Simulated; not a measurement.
# SbAg3, r2SCAN: a self-consistent calculation at fixed positions

Program: an electronic-structure code (development build), plane waves with its own PAW datasets. The cell matches entry 1011092 of the Crystallography Open Database, at 1.050 times its volume per atom.

## Input

Lengths are in Å, energies in eV and positions fractional. Keys for the starting density, mixing and convergence are left out.

```yaml
crystal:
  lattice:
    - [3.038547, 0.0, 0.0]
    - [0.0, 5.309836, 0.0]
    - [0.0, 0.0, 4.89826]
  atoms:
    - { symbol: Sb, position: [0.0, 0.0, 0.0] }
    - { symbol: Ag, position: [0.5, 0.5, 0.0] }
    - { symbol: Ag, position: [0.0, 0.65, 0.5] }
    - { symbol: Ag, position: [0.5, 0.17, 0.5] }
kpoints:
  mp_grid: { grid: [6, 4, 4], shift: [0.0, 0.0, 0.0] }
magnetization:
  spin_polarized: false
scf:
  occupations: { method: tetrahedron }
  lower_state_search: "off"
hamiltonian:
  pseudopotentials: { kind: paw }
  xc: r2scan
basis:
  ecutwfc: 500
```

## Result

- Free energy: -29310.4972 eV per cell, -7327.6243 eV per atom (its zero depends on the PAW datasets)
- Valence electrons: 72
- k-points at the start of the run: 36
- Spin: not polarised

Electrons near each atom are the smooth valence density's integral over a sphere (radii in Å: Sb 1.40, Ag 1.40). The spheres may overlap, only waves up to 11 Å⁻¹ are summed, and the values aren't ionic charges.

| Atom | Electrons |
|---|---|
| Sb 1 | 13.09 |
| Ag 2 | 18.03 |
| Ag 3 | 18.03 |
| Ag 4 | 18.04 |

Long-wave Fourier components of the smooth valence density, as its integral over the cell times exp(-iG·r), in electrons:

| h k l | d, Å | Re | Im |
|---|---|---|---|
| 0 1 0 | 5.310 | -5.94 | -1.11 |
| 0 0 1 | 4.898 | -4.19 | 0.00 |
| 0 1 1 | 3.600 | -2.51 | 0.96 |
| 0 1 -1 | 3.600 | -2.51 | 0.96 |
| 1 0 0 | 3.038 | -3.76 | 0.00 |
| 0 2 0 | 2.655 | 9.69 | -20.6 |
| 1 1 0 | 2.637 | 7.11 | 19.2 |
| 1 -1 0 | 2.637 | 7.11 | -19.2 |
| 1 0 1 | 2.582 | -3.45 | 0.00 |
| 1 0 -1 | 2.582 | -3.45 | 0.00 |
| 0 0 2 | 2.449 | 39.2 | 0.00 |
| 0 2 1 | 2.334 | 25.6 | 18.1 |
| 0 2 -1 | 2.334 | 25.6 | 18.1 |
| 1 1 1 | 2.322 | 27.7 | -16.9 |

This state isn't known to be the ground state.
